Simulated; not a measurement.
# TeF, a composed functional: a self-consistent calculation at fixed positions

Program: an electronic-structure code (development build), plane waves with its own PAW datasets. The cell is a known structure type with other elements put in, then strained and with its atoms displaced. It was generated, and needn't be a real material.

## Input

Lengths are in Å, energies in eV and positions fractional. Keys for the starting density, mixing and convergence are left out.

```yaml
crystal:
  lattice:
    - [-0.02038, 2.717638, 2.744606]
    - [2.731308, -0.061594, 2.78582]
    - [2.697277, 2.72482, -0.027562]
  atoms:
    - { symbol: Te, position: [0.437859, 0.497179, 0.567365] }
    - { symbol: F, position: [0.99035, 0.013848, 0.017276] }
kpoints:
  mp_grid: { grid: [6, 6, 6], shift: [0.5, 0.0, 0.0] }
magnetization:
  spin_polarized: false
scf:
  occupations: { method: fermi_dirac }
  lower_state_search: "off"
hamiltonian:
  pseudopotentials: { kind: paw }
  xc: { exchange: { pbe: 0.66, slater: 0.34 }, correlation: lyp }
basis:
  ecutwfc: 420
```

## Result

- Free energy: -7702.5741 eV per cell, -3851.2870 eV per atom (its zero depends on the PAW datasets)
- Energy extrapolated to zero smearing: -7702.5102 eV per cell
- Valence electrons: 23
- k-points at the start of the run: 108
- Spin: not polarised

Electrons near each atom are the smooth valence density's integral over a sphere (radii in Å: Te 1.40, F 0.96). The spheres may overlap, only waves up to 11 Å⁻¹ are summed, and the values aren't ionic charges.

| Atom | Electrons |
|---|---|
| Te 1 | 13.68 |
| F 2 | 6.59 |

Long-wave Fourier components of the smooth valence density, as its integral over the cell times exp(-iG·r), in electrons:

| h k l | d, Å | Re | Im |
|---|---|---|---|
| 0 1 0 | 3.230 | -4.22 | -0.66 |
| 0 0 1 | 3.176 | -3.28 | 3.37 |
| 1 0 0 | 3.167 | -3.37 | -3.33 |
| 1 1 1 | 3.135 | -4.08 | -0.60 |
| 1 1 0 | 2.778 | 13.2 | 3.31 |
| 1 0 1 | 2.751 | 13.7 | -0.53 |
| 0 1 1 | 2.724 | 12.9 | -4.37 |
| 0 1 -1 | 1.980 | 9.28 | 2.62 |
| 1 -1 0 | 1.955 | 9.26 | 2.69 |
| 1 2 1 | 1.950 | 9.59 | -0.83 |
| 1 0 -1 | 1.941 | 7.74 | 4.85 |
| 2 1 1 | 1.931 | 9.13 | 1.82 |
| 1 1 2 | 1.917 | 8.80 | -3.32 |
| 1 2 0 | 1.688 | -1.17 | -2.32 |

This state isn't known to be the ground state.
